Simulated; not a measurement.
# O4C4H2Gd2, a composed functional: a self-consistent calculation at fixed positions

Program: an electronic-structure code (development build), plane waves with its own PAW datasets. The cell is a known structure type with other elements put in, at an estimated volume. It was generated, and needn't be a real material.

## Input

Lengths are in Å, energies in eV and positions fractional. Keys for the starting density, mixing and convergence are left out.

```yaml
crystal:
  lattice:
    - [3.70577792, 0.0, 0.0]
    - [1.07386729, 5.36445534, 0.0]
    - [0.48914719, 1.8369193, 8.0732736]
  atoms:
    - { symbol: O, position: [0.89721, 0.81525, 0.71909] }
    - { symbol: O, position: [0.10279, 0.18475, 0.28091] }
    - { symbol: O, position: [0.59625, 0.27147, 0.64509] }
    - { symbol: O, position: [0.40375, 0.72853, 0.35491] }
    - { symbol: C, position: [0.7996, 0.06094, 0.75257] }
    - { symbol: C, position: [0.2004, 0.93906, 0.24743] }
    - { symbol: C, position: [0.9194, 0.10644, 0.93227] }
    - { symbol: C, position: [0.0806, 0.89356, 0.06773] }
    - { symbol: H, position: [0.860289, 0.321404, 0.94742] }
    - { symbol: H, position: [0.139711, 0.678596, 0.05258] }
    - { symbol: Gd, position: [0.4499, 0.6788, 0.6228] }
    - { symbol: Gd, position: [0.5501, 0.3212, 0.3772] }
kpoints:
  mp_grid: { grid: [5, 4, 3], shift: [0.0, 0.5, 0.0] }
magnetization:
  spin_polarized: false
scf:
  occupations: { method: gaussian, width: 0.1961 }
  lower_state_search: standard
hamiltonian:
  pseudopotentials: { kind: paw }
  xc: { exchange: r2scan, correlation: pbesol }
basis:
  ecutwfc: 500
```

## Result

- Free energy: -22021.1018 eV per cell, -1835.0918 eV per atom (its zero depends on the PAW datasets)
- Energy extrapolated to zero smearing: -22021.0944 eV per cell
- Valence electrons: 78
- k-points at the start of the run: 30
- Spin: not polarised

Electrons near each atom are the smooth valence density's integral over a sphere (radii in Å: O 0.95, C 1.06, H 0.66, Gd 1.40). The spheres may overlap, only waves up to 11 Å⁻¹ are summed, and the values aren't ionic charges.

| Atom | Electrons |
|---|---|
| O 1 | 5.92 |
| O 2 | 5.92 |
| O 3 | 5.94 |
| O 4 | 5.94 |
| C 5 | 4.48 |
| C 6 | 4.48 |
| C 7 | 4.08 |
| C 8 | 4.08 |
| H 9 | 0.76 |
| H 10 | 0.76 |
| Gd 11 | 16.22 |
| Gd 12 | 16.22 |

Long-wave Fourier components of the smooth valence density, as its integral over the cell times exp(-iG·r), in electrons:

| h k l | d, Å | Re | Im |
|---|---|---|---|
| 0 0 1 | 8.073 | -24.1 | 0.00 |
| 0 1 0 | 5.231 | 0.81 | 0.00 |
| 0 1 1 | 4.916 | -1.39 | 0.00 |
| 0 0 2 | 4.037 | -11.7 | 0.00 |
| 0 1 -1 | 4.003 | 25.4 | 0.00 |
| 1 0 0 | 3.633 | -16.2 | 0.00 |
| 0 1 2 | 3.606 | 13.5 | 0.00 |
| 1 0 1 | 3.332 | 13.3 | 0.00 |
| 1 0 -1 | 3.295 | 34.3 | 0.00 |
| 1 1 0 | 3.288 | 28.3 | 0.00 |
| 1 1 1 | 3.222 | -15.4 | 0.00 |
| 0 1 -2 | 2.900 | -21.4 | 0.00 |
| 1 1 -1 | 2.894 | -3.78 | 0.00 |
| 1 1 2 | 2.764 | -2.67 | 0.00 |

This state isn't known to be the ground state.
